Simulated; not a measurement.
# S6Pr3Li6, PBE: a self-consistent calculation at fixed positions

Program: an electronic-structure code (development build), plane waves with its own PAW datasets. The cell is a known structure type with other elements put in, then strained and with its atoms displaced. It was generated, and needn't be a real material.

## Input

Lengths are in Å, energies in eV and positions fractional. Keys for the starting density, mixing and convergence are left out.

```yaml
crystal:
  lattice:
    - [3.469093, 6.134518, -0.059022]
    - [-3.618833, 6.220971, -0.029935]
    - [-0.025218, -0.044528, 6.220748]
  atoms:
    - { symbol: S, position: [0.339205, 0.670586, 0.271104] }
    - { symbol: S, position: [0.986072, 0.342333, 0.268207] }
    - { symbol: S, position: [0.677292, 0.982744, 0.275634] }
    - { symbol: S, position: [0.662603, 0.321499, 0.733786] }
    - { symbol: S, position: [0.010164, 0.663561, 0.72693] }
    - { symbol: S, position: [0.334476, 0.013995, 0.736659] }
    - { symbol: Pr, position: [0.998832, 0.000662, 0.996903] }
    - { symbol: Pr, position: [0.334464, 0.336658, 0.019677] }
    - { symbol: Pr, position: [0.671676, 0.662887, 0.971893] }
    - { symbol: Li, position: [0.358539, 0.676857, 0.621899] }
    - { symbol: Li, position: [0.96861, 0.345414, 0.638264] }
    - { symbol: Li, position: [0.679662, 0.971293, 0.63133] }
    - { symbol: Li, position: [0.648036, 0.315616, 0.369586] }
    - { symbol: Li, position: [0.031212, 0.649483, 0.364011] }
    - { symbol: Li, position: [0.316202, 0.032007, 0.368386] }
kpoints:
  mp_grid: { grid: [3, 3, 3], shift: [0.0, 0.5, 0.0] }
magnetization:
  spin_polarized: false
scf:
  occupations: { method: fermi_dirac }
  lower_state_search: "off"
hamiltonian:
  pseudopotentials: { kind: paw }
  xc: pbe
basis:
  ecutwfc: 420
```

## Result

- Free energy: -27464.8129 eV per cell, -1830.9875 eV per atom (its zero depends on the PAW datasets)
- Energy extrapolated to zero smearing: -27464.1007 eV per cell
- Valence electrons: 93
- k-points at the start of the run: 14
- Spin: not polarised

Electrons near each atom are the smooth valence density's integral over a sphere (radii in Å: S 1.32, Pr 1.40, Li 1.40). The spheres may overlap, only waves up to 11 Å⁻¹ are summed, and the values aren't ionic charges.

| Atom | Electrons |
|---|---|
| S 1 | 5.45 |
| S 2 | 5.43 |
| S 3 | 5.43 |
| S 4 | 5.46 |
| S 5 | 5.44 |
| S 6 | 5.44 |
| Pr 7 | 10.46 |
| Pr 8 | 10.47 |
| Pr 9 | 10.47 |
| Li 10 | 3.12 |
| Li 11 | 3.08 |
| Li 12 | 3.21 |
| Li 13 | 3.10 |
| Li 14 | 3.15 |
| Li 15 | 3.07 |

Long-wave Fourier components of the smooth valence density, as its integral over the cell times exp(-iG·r), in electrons:

| h k l | d, Å | Re | Im |
|---|---|---|---|
| 0 0 1 | 6.220 | 16.7 | 0.70 |
| 0 1 0 | 6.212 | -0.43 | -0.12 |
| 1 1 0 | 6.176 | -0.18 | 0.58 |
| 1 0 0 | 6.083 | -0.05 | 0.65 |
| 1 1 -1 | 4.415 | -1.99 | 0.11 |
| 0 1 1 | 4.396 | -1.91 | -0.08 |
| 0 1 -1 | 4.395 | 1.51 | -0.70 |
| 1 0 -1 | 4.380 | 3.01 | 0.30 |
| 1 1 1 | 4.351 | 2.43 | -0.47 |
| 1 0 1 | 4.318 | -1.95 | -0.28 |
| 1 2 0 | 3.598 | 4.47 | -0.25 |
| 1 -1 0 | 3.543 | 4.65 | 0.03 |
| 2 1 0 | 3.523 | 4.57 | -0.31 |
| 1 2 -1 | 3.126 | 15.0 | -0.71 |

This state isn't known to be the ground state.
